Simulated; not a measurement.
# P2Mg2Sr, PBE: a self-consistent calculation at fixed positions

Program: an electronic-structure code (development build), plane waves with its own PAW datasets. The cell is a known structure type with other elements put in, at an estimated volume. It was generated, and needn't be a real material.

## Input

Lengths are in Å, energies in eV and positions fractional. Keys for the starting density, mixing and convergence are left out.

```yaml
crystal:
  lattice:
    - [0.0, 4.278444, 0.0]
    - [4.278444, 0.0, 0.0]
    - [2.139222, 2.139222, -4.902405]
  atoms:
    - { symbol: P, position: [0.386, 0.386, 0.228] }
    - { symbol: P, position: [0.614, 0.614, 0.772] }
    - { symbol: Mg, position: [0.75, 0.25, 0.5] }
    - { symbol: Mg, position: [0.25, 0.75, 0.5] }
    - { symbol: Sr, position: [0.0, 0.0, 0.0] }
kpoints:
  mp_grid: { grid: [5, 5, 4], shift: [0.5, 0.5, 0.0] }
magnetization:
  spin_polarized: false
scf:
  occupations: { method: fermi_dirac }
  lower_state_search: "off"
hamiltonian:
  pseudopotentials: { kind: paw }
  xc: pbe
basis:
  ecutwfc: 420
```

## Result

- Free energy: -8905.4840 eV per cell, -1781.0968 eV per atom (its zero depends on the PAW datasets)
- Energy extrapolated to zero smearing: -8905.4677 eV per cell
- Valence electrons: 40
- k-points at the start of the run: 33
- Spin: not polarised

Electrons near each atom are the smooth valence density's integral over a sphere (radii in Å: P 1.39, Mg 1.40, Sr 1.40). The spheres may overlap, only waves up to 11 Å⁻¹ are summed, and the values aren't ionic charges.

| Atom | Electrons |
|---|---|
| P 1 | 4.82 |
| P 2 | 4.82 |
| Mg 3 | 9.32 |
| Mg 4 | 9.32 |
| Sr 5 | 8.19 |

Long-wave Fourier components of the smooth valence density, as the integral over the cell of the density times exp(-iG·r), in electrons:

| h k l | d, Å | Re | Im |
|---|---|---|---|
| 0 0 1 | 4.902 | -9.02 | 0.00 |
| 0 1 0 | 3.921 | 1.83 | 0.00 |
| 0 1 1 | 3.921 | 1.84 | 0.00 |
| 1 0 0 | 3.921 | 1.83 | 0.00 |
| 1 0 1 | 3.921 | 1.84 | 0.00 |
| 1 1 1 | 3.025 | -5.85 | 0.00 |
| 1 -1 0 | 3.025 | -5.86 | 0.00 |
| 0 1 2 | 2.597 | 5.24 | 0.00 |
| 0 1 -1 | 2.597 | 5.24 | 0.00 |
| 1 0 2 | 2.597 | 5.24 | 0.00 |
| 1 0 -1 | 2.597 | 5.24 | 0.00 |
| 1 1 0 | 2.575 | 17.2 | 0.00 |
| 1 1 2 | 2.575 | 17.2 | 0.00 |
| 1 -1 1 | 2.575 | 17.2 | 0.00 |

This state isn't known to be the ground state.
